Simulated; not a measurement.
# Si4Mo4Pr2C2, r2SCAN: a self-consistent calculation at fixed positions

Program: an electronic-structure code (development build), plane waves with its own PAW datasets. The cell is strained, with displaced atoms. It was generated, and needn't be a real material.

## Input

Lengths are in Å, energies in eV and positions fractional. Keys for the starting density, mixing and convergence are left out.

```yaml
crystal:
  lattice:
    - [8.438835, 0.253146, 0.04497]
    - [0.126573, 4.182706, 0.088939]
    - [0.028864, 0.114169, 5.216431]
  atoms:
    - { symbol: Si, position: [0.250921, 0.450206, 0.236547] }
    - { symbol: Si, position: [0.766989, 0.511982, 0.277317] }
    - { symbol: Si, position: [0.258681, 0.48205, 0.745115] }
    - { symbol: Si, position: [0.751505, 0.494512, 0.726849] }
    - { symbol: Mo, position: [0.989447, 0.459357, 0.991584] }
    - { symbol: Mo, position: [0.477258, 0.517718, 0.987192] }
    - { symbol: Mo, position: [0.224535, 0.03593, 0.008555] }
    - { symbol: Mo, position: [0.748301, 0.026052, 0.994323] }
    - { symbol: Pr, position: [0.99953, 0.997368, 0.449698] }
    - { symbol: Pr, position: [0.474021, 0.985411, 0.517426] }
    - { symbol: C, position: [0.999166, 0.975573, 0.986751] }
    - { symbol: C, position: [0.506542, 0.010292, 0.996574] }
kpoints:
  mp_grid: { grid: [2, 4, 4], shift: [0.0, 0.0, 0.5] }
magnetization:
  spin_polarized: false
scf:
  occupations: { method: cold, width: 0.2443 }
  lower_state_search: standard
hamiltonian:
  pseudopotentials: { kind: paw }
  xc: r2scan
basis:
  ecutwfc: 500
```

## Result

- Free energy: -36827.4141 eV per cell, -3068.9512 eV per atom (its zero depends on the PAW datasets)
- Energy extrapolated to zero smearing: -36827.3549 eV per cell
- Valence electrons: 106
- k-points at the start of the run: 16
- Spin: not polarised

Electrons near each atom are the smooth valence density's integral over a sphere (radii in Å: Si 1.40, Mo 1.40, Pr 1.40, C 1.06). The spheres may overlap, only waves up to 11 Å⁻¹ are summed, and the values aren't ionic charges.

| Atom | Electrons |
|---|---|
| Si 1 | 4.22 |
| Si 2 | 3.77 |
| Si 3 | 4.06 |
| Si 4 | 3.83 |
| Mo 5 | 13.32 |
| Mo 6 | 13.22 |
| Mo 7 | 13.51 |
| Mo 8 | 13.14 |
| Pr 9 | 10.54 |
| Pr 10 | 10.47 |
| C 11 | 4.18 |
| C 12 | 3.95 |

Long-wave Fourier components of the smooth valence density, as its integral over the cell times exp(-iG·r), in electrons:

| h k l | d, Å | Re | Im |
|---|---|---|---|
| 1 0 0 | 8.427 | 2.37 | -2.51 |
| 0 0 1 | 5.213 | 32.8 | -0.28 |
| 1 0 1 | 4.451 | 1.17 | -4.25 |
| 1 0 -1 | 4.415 | 2.61 | 4.12 |
| 2 0 0 | 4.213 | 13.5 | 4.10 |
| 0 1 0 | 4.174 | 13.9 | -5.13 |
| 1 1 0 | 3.833 | 0.57 | -3.89 |
| 1 -1 0 | 3.654 | 2.52 | 3.47 |
| 0 1 1 | 3.328 | -7.12 | -7.55 |
| 2 0 1 | 3.291 | -6.94 | -1.50 |
| 2 0 -1 | 3.263 | -5.89 | -1.77 |
| 0 1 -1 | 3.192 | -6.21 | -2.62 |
| 1 1 1 | 3.154 | 0.65 | -1.34 |
| 2 1 0 | 3.058 | -10.6 | -1.51 |

This state isn't known to be the ground state.
